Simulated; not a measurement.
# Pt6Cl2, PBE: a self-consistent calculation at fixed positions

Program: an electronic-structure code (development build), plane waves with its own PAW datasets. The cell is a known structure type with other elements put in, then strained and with its atoms displaced. It was generated, and needn't be a real material.

## Input

Lengths are in Å, energies in eV and positions fractional. Keys for the starting density, mixing and convergence are left out.

```yaml
crystal:
  lattice:
    - [-0.081048, 0.194973, 6.348396]
    - [5.164688, -3.480665, 2.997769]
    - [5.370477, 3.656824, -3.128288]
  atoms:
    - { symbol: Pt, position: [0.540326, 0.958063, 0.59208] }
    - { symbol: Pt, position: [0.977604, 0.011008, 0.484661] }
    - { symbol: Pt, position: [0.510165, 0.52082, 0.022273] }
    - { symbol: Pt, position: [0.003763, 0.510628, 0.993125] }
    - { symbol: Cl, position: [0.591733, 0.936654, 0.026653] }
    - { symbol: Pt, position: [0.480584, 0.486571, 0.43516] }
    - { symbol: Pt, position: [0.075106, 0.505379, 0.52648] }
    - { symbol: Cl, position: [0.978179, 0.096747, 0.001644] }
kpoints:
  mp_grid: { grid: [4, 3, 3], shift: [0.0, 0.0, 0.0] }
magnetization:
  spin_polarized: false
scf:
  occupations: { method: fermi_dirac }
  lower_state_search: "off"
hamiltonian:
  pseudopotentials: { kind: paw }
  xc: pbe
basis:
  ecutwfc: 420
```

## Result

- Free energy: -77281.7812 eV per cell, -9660.2226 eV per atom (its zero depends on the PAW datasets)
- Energy extrapolated to zero smearing: -77281.3769 eV per cell
- Valence electrons: 122
- k-points at the start of the run: 19
- Spin: not polarised

Electrons near each atom are the smooth valence density's integral over a sphere (radii in Å: Pt 1.40, Cl 1.28). The spheres may overlap, only waves up to 11 Å⁻¹ are summed, and the values aren't ionic charges.

| Atom | Electrons |
|---|---|
| Pt 1 | 16.36 |
| Pt 2 | 16.35 |
| Pt 3 | 16.36 |
| Pt 4 | 16.36 |
| Cl 5 | 5.94 |
| Pt 6 | 16.40 |
| Pt 7 | 16.39 |
| Cl 8 | 5.95 |

Long-wave Fourier components of the smooth valence density, as its integral over the cell times exp(-iG·r), in electrons:

| h k l | d, Å | Re | Im |
|---|---|---|---|
| 0 0 1 | 6.110 | -15.7 | 0.88 |
| 0 1 0 | 5.913 | -21.2 | 4.18 |
| 1 0 -1 | 5.495 | -0.28 | 5.38 |
| 1 1 0 | 5.367 | 0.84 | 8.30 |
| 0 1 1 | 5.264 | -20.8 | 10.8 |
| 1 0 0 | 4.944 | -0.29 | 1.48 |
| 1 1 -1 | 4.651 | -3.36 | 5.24 |
| 0 1 -1 | 3.659 | -14.2 | -8.58 |
| 1 1 1 | 3.609 | -3.14 | -27.9 |
| 1 -1 -1 | 3.599 | 0.34 | 9.10 |
| 1 0 -2 | 3.560 | 7.69 | -6.59 |
| 1 2 0 | 3.416 | -2.27 | -15.5 |
| 0 1 2 | 3.208 | -14.2 | -10.1 |
| 2 1 -1 | 3.169 | -18.6 | -14.3 |

This state isn't known to be the ground state.
